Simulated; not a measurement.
# Zn2Fe2Sb2TeBO4Si, PBE: a self-consistent calculation at fixed positions

Program: an electronic-structure code (development build), plane waves with its own PAW datasets. The cell is a stack of two films. It was generated, and needn't be a real material.

## Input

Lengths are in Å, energies in eV and positions fractional. Keys for the starting density, mixing and convergence are left out.

```yaml
crystal:
  lattice:
    - [4.381654, -0.000777, -0.00036]
    - [-0.000922, 5.199326, 0.000182]
    - [-0.000696, 0.000296, 8.482148]
  atoms:
    - { symbol: Zn, position: [0.5986, 0.422622, 0.110692] }
    - { symbol: Zn, position: [0.087275, 0.927625, 0.335701] }
    - { symbol: Fe, position: [0.59894, 0.947399, 0.107386] }
    - { symbol: Fe, position: [0.079553, 0.44646, 0.330001] }
    - { symbol: Sb, position: [0.073138, 0.708087, 0.114703] }
    - { symbol: Sb, position: [0.593896, 0.185229, 0.332015] }
    - { symbol: Te, position: [0.76274, 0.233684, 0.77622] }
    - { symbol: B, position: [0.763891, 0.72809, 0.553584] }
    - { symbol: O, position: [0.412295, 0.997915, 0.655248] }
    - { symbol: O, position: [0.991173, 0.877401, 0.89948] }
    - { symbol: O, position: [0.074502, 0.447193, 0.661684] }
    - { symbol: O, position: [0.526488, 0.584854, 0.892887] }
    - { symbol: Si, position: [0.264932, 0.719093, 0.773151] }
kpoints:
  mp_grid: { grid: [4, 4, 2], shift: [0.0, 0.0, 0.0] }
magnetization:
  spin_polarized: false
scf:
  occupations: { method: fermi_dirac, width: 0.0318 }
  lower_state_search: "off"
hamiltonian:
  pseudopotentials: { kind: paw }
  xc: pbe
basis:
  ecutwfc: 420
```

## Result

- Free energy: -38594.6675 eV per cell, -2968.8206 eV per atom (its zero depends on the PAW datasets)
- Energy extrapolated to zero smearing: -38594.6543 eV per cell
- Valence electrons: 133
- k-points at the start of the run: 20
- Spin: not polarised

Electrons near each atom are the smooth valence density's integral over a sphere (radii in Å: Zn 1.40, Fe 1.40, Sb 1.40, Te 1.40, B 1.15, O 0.95, Si 1.40). The spheres may overlap, only waves up to 11 Å⁻¹ are summed, and the values aren't ionic charges.

| Atom | Electrons |
|---|---|
| Zn 1 | 11.81 |
| Zn 2 | 11.76 |
| Fe 3 | 15.97 |
| Fe 4 | 15.84 |
| Sb 5 | 13.81 |
| Sb 6 | 13.61 |
| Te 7 | 14.02 |
| B 8 | 2.06 |
| O 9 | 5.57 |
| O 10 | 5.72 |
| O 11 | 5.64 |
| O 12 | 5.76 |
| Si 13 | 4.87 |

Long-wave Fourier components of the smooth valence density, as its integral over the cell times exp(-iG·r), in electrons:

| h k l | d, Å | Re | Im |
|---|---|---|---|
| 0 0 1 | 8.482 | 14.2 | -25.7 |
| 0 1 0 | 5.199 | 1.96 | -3.23 |
| 0 1 1 | 4.433 | 4.50 | 15.0 |
| 0 1 -1 | 4.433 | -4.50 | 16.0 |
| 1 0 0 | 4.382 | 3.13 | 11.2 |
| 0 0 2 | 4.241 | -24.5 | -0.69 |
| 1 0 -1 | 3.893 | -6.26 | 15.8 |
| 1 0 1 | 3.893 | -17.9 | 9.58 |
| 1 -1 0 | 3.351 | -29.9 | -7.64 |
| 1 1 0 | 3.350 | 5.76 | 21.2 |
| 0 1 2 | 3.287 | 13.9 | 16.3 |
| 0 1 -2 | 3.286 | -12.6 | 18.7 |
| 1 -1 -1 | 3.117 | 13.6 | -6.98 |
| 1 -1 1 | 3.116 | -3.15 | 2.00 |

This state isn't known to be the ground state.
